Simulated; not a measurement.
# Ge6Tm2BOSc3, a composed functional +U: a self-consistent calculation at fixed positions

Program: an electronic-structure code (development build), plane waves with its own PAW datasets. The cell is a stack of two films. It was generated, and needn't be a real material.

## Input

Lengths are in Å, energies in eV and positions fractional. Keys for the starting density, mixing and convergence are left out.

```yaml
crystal:
  lattice:
    - [4.422705, 0.001227, -0.054106]
    - [-0.001227, -4.328532, 0.043281]
    - [-0.160688, -0.128538, 12.42049]
  atoms:
    - { symbol: Ge, position: [0.728971, 0.822625, 0.082207] }
    - { symbol: Ge, position: [0.750568, 0.834842, 0.406146] }
    - { symbol: Ge, position: [0.270083, 0.324205, 0.085856] }
    - { symbol: Ge, position: [0.255525, 0.354602, 0.401633] }
    - { symbol: Ge, position: [0.76361, 0.330232, 0.237448] }
    - { symbol: Ge, position: [0.773585, 0.32565, 0.559874] }
    - { symbol: Tm, position: [0.253517, 0.820439, 0.244291] }
    - { symbol: Tm, position: [0.252483, 0.820397, 0.561459] }
    - { symbol: B, position: [0.675854, 0.70036, 0.721779] }
    - { symbol: O, position: [0.173174, 0.182617, 0.911379] }
    - { symbol: Sc, position: [0.16508, 0.184205, 0.733259] }
    - { symbol: Sc, position: [0.176864, 0.685732, 0.913394] }
    - { symbol: Sc, position: [0.663713, 0.201479, 0.909156] }
kpoints:
  mp_grid: { grid: [4, 4, 2], shift: [0.5, 0.0, 0.5] }
magnetization:
  spin_polarized: false
scf:
  occupations: { method: fermi_dirac, width: 0.1212 }
hamiltonian:
  pseudopotentials: { kind: paw }
  xc: { exchange: r2scan, correlation: pbe }
  hubbard:
    projectors: all-electron-ortho-atomic
    sites: [{ species: Tm, l: f, u_eff: 2.84 }]
basis:
  ecutwfc: 500
```

## Result

- Free energy: -58801.1208 eV per cell, -4523.1631 eV per atom (its zero depends on the PAW datasets)
- Energy extrapolated to zero smearing: -58800.8728 eV per cell
- Valence electrons: 172
- k-points at the start of the run: 16
- Spin: not polarised

Electrons near each atom are the smooth valence density's integral over a sphere (radii in Å: Ge 1.40, Tm 1.40, B 1.15, O 0.95, Sc 1.40). The spheres may overlap, only waves up to 11 Å⁻¹ are summed, and the values aren't ionic charges.

| Atom | Electrons |
|---|---|
| Ge 1 | 12.92 |
| Ge 2 | 12.88 |
| Ge 3 | 12.93 |
| Ge 4 | 12.90 |
| Ge 5 | 12.82 |
| Ge 6 | 12.87 |
| Tm 7 | 20.99 |
| Tm 8 | 20.98 |
| B 9 | 2.22 |
| O 10 | 5.79 |
| Sc 11 | 9.50 |
| Sc 12 | 9.71 |
| Sc 13 | 9.64 |

Eigenvalues of the Hubbard occupation matrices (for one spin):

- Tm 7 4f: 0.34 0.98 0.98 0.99 1.00 1.00 1.00
- Tm 8 4f: 0.34 0.98 0.99 0.99 0.99 1.00 1.00

Long-wave Fourier components of the smooth valence density, as its integral over the cell times exp(-iG·r), in electrons:

| h k l | d, Å | Re | Im |
|---|---|---|---|
| 0 0 1 | 12.416 | -9.12 | -24.1 |
| 0 0 2 | 6.208 | 11.5 | -5.90 |
| 1 0 0 | 4.422 | 3.64 | -24.7 |
| 0 1 0 | 4.328 | 7.94 | 4.15 |
| 1 0 -1 | 4.199 | -4.59 | -2.55 |
| 0 0 3 | 4.139 | -10.3 | 23.3 |
| 1 0 1 | 4.133 | 0.24 | 8.60 |
| 0 1 1 | 4.113 | 11.3 | -7.60 |
| 0 1 -1 | 4.061 | -13.1 | -13.3 |
| 1 0 -2 | 3.645 | -1.72 | 3.30 |
| 0 1 2 | 3.585 | 4.53 | 0.45 |
| 1 0 2 | 3.559 | -4.14 | 7.31 |
| 0 1 -2 | 3.517 | -9.10 | 3.88 |
| 0 0 4 | 3.104 | -2.07 | -7.06 |

This state isn't known to be the ground state.
